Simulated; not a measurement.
# P4Ag2Nd2, r2SCAN: a self-consistent calculation at fixed positions

Program: an electronic-structure code (development build), plane waves with its own PAW datasets. The cell is disordered. It was generated, and needn't be a real material.

## Input

Lengths are in Å, energies in eV and positions fractional. Keys for the starting density, mixing and convergence are left out.

```yaml
crystal:
  lattice:
    - [6.235265, -1.862308, 1.392401]
    - [0.404389, 5.027479, 0.08698]
    - [1.193823, -0.602735, 5.655834]
  atoms:
    - { symbol: P, position: [0.917065, 0.336605, 0.184981] }
    - { symbol: P, position: [0.323341, 0.242774, 0.264605] }
    - { symbol: Ag, position: [0.111068, 0.589495, 0.753368] }
    - { symbol: Ag, position: [0.452814, 0.810124, 0.015004] }
    - { symbol: Nd, position: [0.493852, 0.273129, 0.654382] }
    - { symbol: Nd, position: [0.897186, 0.867666, 0.472869] }
    - { symbol: P, position: [0.850995, 0.919918, 0.003087] }
    - { symbol: P, position: [0.686002, 0.463118, 0.018116] }
kpoints:
  mp_grid: { grid: [3, 4, 4], shift: [0.0, 0.5, 0.0] }
magnetization:
  spin_polarized: false
scf:
  occupations: { method: gaussian, width: 0.0111 }
  lower_state_search: standard
hamiltonian:
  pseudopotentials: { kind: paw }
  xc: r2scan
basis:
  ecutwfc: 500
```

## Result

- Free energy: -32930.6868 eV per cell, -4116.3358 eV per atom (its zero depends on the PAW datasets)
- Energy extrapolated to zero smearing: -32930.6854 eV per cell
- Valence electrons: 86
- k-points at the start of the run: 24
- Spin: not polarised

Electrons near each atom are the smooth valence density's integral over a sphere (radii in Å: P 1.39, Ag 1.40, Nd 1.40). The spheres may overlap, only waves up to 11 Å⁻¹ are summed, and the values aren't ionic charges.

| Atom | Electrons |
|---|---|
| P 1 | 4.67 |
| P 2 | 4.51 |
| Ag 3 | 18.14 |
| Ag 4 | 18.15 |
| Nd 5 | 11.55 |
| Nd 6 | 11.58 |
| P 7 | 4.71 |
| P 8 | 4.80 |

Long-wave Fourier components of the smooth valence density, as its integral over the cell times exp(-iG·r), in electrons:

| h k l | d, Å | Re | Im |
|---|---|---|---|
| 1 0 0 | 5.915 | -3.03 | -4.50 |
| 0 0 1 | 5.260 | 8.68 | 14.4 |
| 1 0 1 | 5.151 | -5.22 | -0.99 |
| 0 1 0 | 4.942 | -4.23 | 15.6 |
| 1 -1 0 | 4.203 | -10.8 | 1.72 |
| 1 -1 1 | 3.862 | -11.5 | 2.72 |
| 0 1 1 | 3.632 | -3.75 | -1.06 |
| 0 1 -1 | 3.571 | 2.99 | 25.0 |
| 1 1 0 | 3.483 | -4.29 | 13.9 |
| 1 1 1 | 3.329 | -20.9 | -26.4 |
| 1 0 -1 | 3.301 | -21.5 | -7.71 |
| 2 0 1 | 3.221 | 21.3 | 8.31 |
| 2 -1 1 | 2.977 | -9.12 | -19.2 |
| 2 0 0 | 2.958 | 18.9 | 4.73 |

This state isn't known to be the ground state.
